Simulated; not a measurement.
# Te, PBE: a self-consistent calculation at fixed positions

Program: an electronic-structure code (development build), plane waves with its own PAW datasets. The system is an isolated atom, molecule or cluster in a periodic box.

## Input

Lengths are in Å, energies in eV and positions fractional. Keys for the starting density, mixing and convergence are left out.

```yaml
crystal:
  lattice:
    - [5.754413, 0.0, 0.0]
    - [0.0, 7.788685, 0.0]
    - [0.0, 0.0, 6.362332]
  atoms:
    - { symbol: Te, position: [0.865834, 0.803783, 0.480587] }
kpoints:
  mp_grid: { grid: [1, 1, 1], shift: [0.0, 0.0, 0.0] }
magnetization:
  spin_polarized: false
scf:
  occupations: { method: fermi_dirac }
  lower_state_search: "off"
hamiltonian:
  pseudopotentials: { kind: paw }
  xc: pbe
basis:
  ecutwfc: 420
```

## Result

- Free energy: -6977.0104 eV per cell, -6977.0104 eV per atom (its zero depends on the PAW datasets)
- Energy extrapolated to zero smearing: -6976.8208 eV per cell
- Valence electrons: 16
- k-points at the start of the run: 1
- Spin: not polarised

Electrons near each atom are the smooth valence density's integral over a sphere (radii in Å: Te 1.40). The spheres may overlap, only waves up to 11 Å⁻¹ are summed, and the values aren't ionic charges.

| Atom | Electrons |
|---|---|
| Te 1 | 13.83 |

Long-wave Fourier components of the smooth valence density, as its integral over the cell times exp(-iG·r), in electrons:

| h k l | d, Å | Re | Im |
|---|---|---|---|
| 0 1 0 | 7.789 | 4.80 | 13.7 |
| 0 0 1 | 6.362 | -13.8 | -1.69 |
| 1 0 0 | 5.754 | 8.99 | 10.1 |
| 0 1 1 | 4.927 | -2.72 | -12.4 |
| 0 1 -1 | 4.927 | -5.64 | -11.4 |
| 1 1 0 | 4.628 | -6.00 | 10.8 |
| 1 -1 0 | 4.628 | 11.5 | -4.71 |
| 1 0 1 | 4.268 | -6.79 | -9.81 |
| 1 0 -1 | 4.268 | -8.96 | -7.88 |
| 0 2 0 | 3.894 | -8.76 | 7.02 |
| 1 1 1 | 3.743 | 6.48 | -8.94 |
| 1 1 -1 | 3.743 | 4.13 | -10.2 |
| 1 -1 1 | 3.743 | -10.6 | 2.92 |
| 1 -1 -1 | 3.743 | -9.62 | 5.41 |

This state isn't known to be the ground state.
